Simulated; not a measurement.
# Mg4, PBEsol: a self-consistent calculation at fixed positions

Program: an electronic-structure code (development build), plane waves with its own PAW datasets. The cell is strained, with displaced atoms. It was generated, and needn't be a real material.

## Input

Lengths are in Å, energies in eV and positions fractional. Keys for the starting density, mixing and convergence are left out.

```yaml
crystal:
  lattice:
    - [4.804696, 2.773008, 0.000304]
    - [-1.601565, 2.773008, 3.6e-05]
    - [1.601783, 2.773201, 5.199681]
  atoms:
    - { symbol: Mg, position: [0.044684, 0.383293, 0.241972] }
    - { symbol: Mg, position: [0.54074, 0.874434, 0.247358] }
    - { symbol: Mg, position: [0.474268, 0.120312, 0.751024] }
    - { symbol: Mg, position: [0.950282, 0.621898, 0.759767] }
kpoints:
  mp_grid: { grid: [4, 6, 4], shift: [0.0, 0.0, 0.5] }
magnetization:
  spin_polarized: false
scf:
  occupations: { method: fermi_dirac }
  lower_state_search: "off"
hamiltonian:
  pseudopotentials: { kind: paw }
  xc: pbesol
basis:
  ecutwfc: 420
```

## Result

- Free energy: -7648.1780 eV per cell, -1912.0445 eV per atom (its zero depends on the PAW datasets)
- Energy extrapolated to zero smearing: -7648.1486 eV per cell
- Valence electrons: 40
- k-points at the start of the run: 48
- Spin: not polarised

Electrons near each atom are the smooth valence density's integral over a sphere (radii in Å: Mg 1.40). The spheres may overlap, only waves up to 11 Å⁻¹ are summed, and the values aren't ionic charges.

| Atom | Electrons |
|---|---|
| Mg 1 | 8.89 |
| Mg 2 | 8.89 |
| Mg 3 | 8.89 |
| Mg 4 | 8.89 |

Long-wave Fourier components of the smooth valence density, as its integral over the cell times exp(-iG·r), in electrons:

| h k l | d, Å | Re | Im |
|---|---|---|---|
| 0 0 1 | 5.199 | 1.17 | 0.00 |
| 1 0 1 | 4.895 | -0.73 | -0.18 |
| 1 0 0 | 4.894 | -0.36 | 1.05 |
| 0 1 1 | 3.061 | -0.21 | 0.45 |
| 0 1 0 | 3.060 | -0.22 | 0.34 |
| 1 0 2 | 2.940 | -0.01 | -0.58 |
| 1 0 -1 | 2.939 | 1.78 | 0.27 |
| 2 0 1 | 2.774 | -12.3 | 0.30 |
| 1 -1 0 | 2.774 | -14.4 | 0.26 |
| 1 1 1 | 2.773 | -14.0 | 0.23 |
| 0 0 2 | 2.600 | -26.3 | 0.01 |
| 2 0 2 | 2.447 | -23.1 | 0.76 |
| 1 -1 1 | 2.447 | 21.2 | -0.33 |
| 1 -1 -1 | 2.447 | -22.1 | 0.31 |

This state isn't known to be the ground state.
